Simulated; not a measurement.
# LaCo2B2, a composed functional: a self-consistent calculation at fixed positions

Program: an electronic-structure code (development build), plane waves with its own PAW datasets. The cell is strained, with displaced atoms. It was generated, and needn't be a real material.

## Input

Lengths are in Å, energies in eV and positions fractional. Keys for the starting density, mixing and convergence are left out.

```yaml
crystal:
  lattice:
    - [-0.00103, 3.469996, 0.028187]
    - [3.611876, -0.00103, -0.039384]
    - [1.861055, 1.694667, -5.005683]
  atoms:
    - { symbol: La, position: [0.023347, 0.034763, 0.935445] }
    - { symbol: Co, position: [0.774341, 0.247167, 0.513133] }
    - { symbol: Co, position: [0.311058, 0.757099, 0.453372] }
    - { symbol: B, position: [0.377857, 0.321199, 0.254175] }
    - { symbol: B, position: [0.610896, 0.639177, 0.742769] }
kpoints:
  mp_grid: { grid: [4, 4, 2], shift: [0, 0, 0] }
magnetization:
  spin_polarized: false
scf:
  occupations: { method: fermi_dirac }
hamiltonian:
  pseudopotentials: { kind: paw }
  xc:
    exchange: pbe
    correlation: pbe
    exx: { coeff: 0.165, omega: 0.158 }
basis:
  ecutwfc: 420
```

## Result

The hybrid ran on the mesh above. Its free energy and density were then corrected to a 6×5×4 mesh, by adding the change that a PBE run showed between the two meshes.

- Free energy: -16813.9748 eV per cell, -3362.7950 eV per atom (its zero depends on the PAW datasets)
- Valence electrons: 51
- k-points at the start of the run: 20
- Spin: not polarised

Electrons near each atom are the smooth valence density's integral over a sphere (radii in Å: La 1.40, Co 1.39, B 1.15). The spheres may overlap, only waves up to 11 Å⁻¹ are summed, and the values aren't ionic charges.

| Atom | Electrons |
|---|---|
| La 1 | 8.46 |
| Co 2 | 17.27 |
| Co 3 | 17.26 |
| B 4 | 2.81 |
| B 5 | 2.83 |

Long-wave Fourier components of the smooth valence density, as its integral over the cell times exp(-iG·r), in electrons:

| h k l | d, Å | Re | Im |
|---|---|---|---|
| 0 0 1 | 4.999 | -23.0 | -0.18 |
| 0 1 1 | 3.421 | 6.37 | 0.92 |
| 0 1 0 | 3.373 | 3.89 | -1.27 |
| 1 0 0 | 3.294 | -0.67 | 0.06 |
| 1 0 1 | 3.262 | 0.57 | 1.38 |
| 1 -1 0 | 2.502 | -17.3 | 5.74 |
| 1 1 1 | 2.502 | -17.7 | 4.46 |
| 0 0 2 | 2.499 | 20.5 | 6.34 |
| 0 1 2 | 2.476 | -4.15 | 0.14 |
| 1 0 -1 | 2.423 | 9.58 | -3.68 |
| 0 1 -1 | 2.423 | -1.28 | -0.68 |
| 1 0 2 | 2.384 | 8.90 | 1.22 |
| 1 -1 -1 | 2.262 | 21.4 | -7.89 |
| 1 1 2 | 2.240 | 22.4 | -0.58 |

This state isn't known to be the ground state.
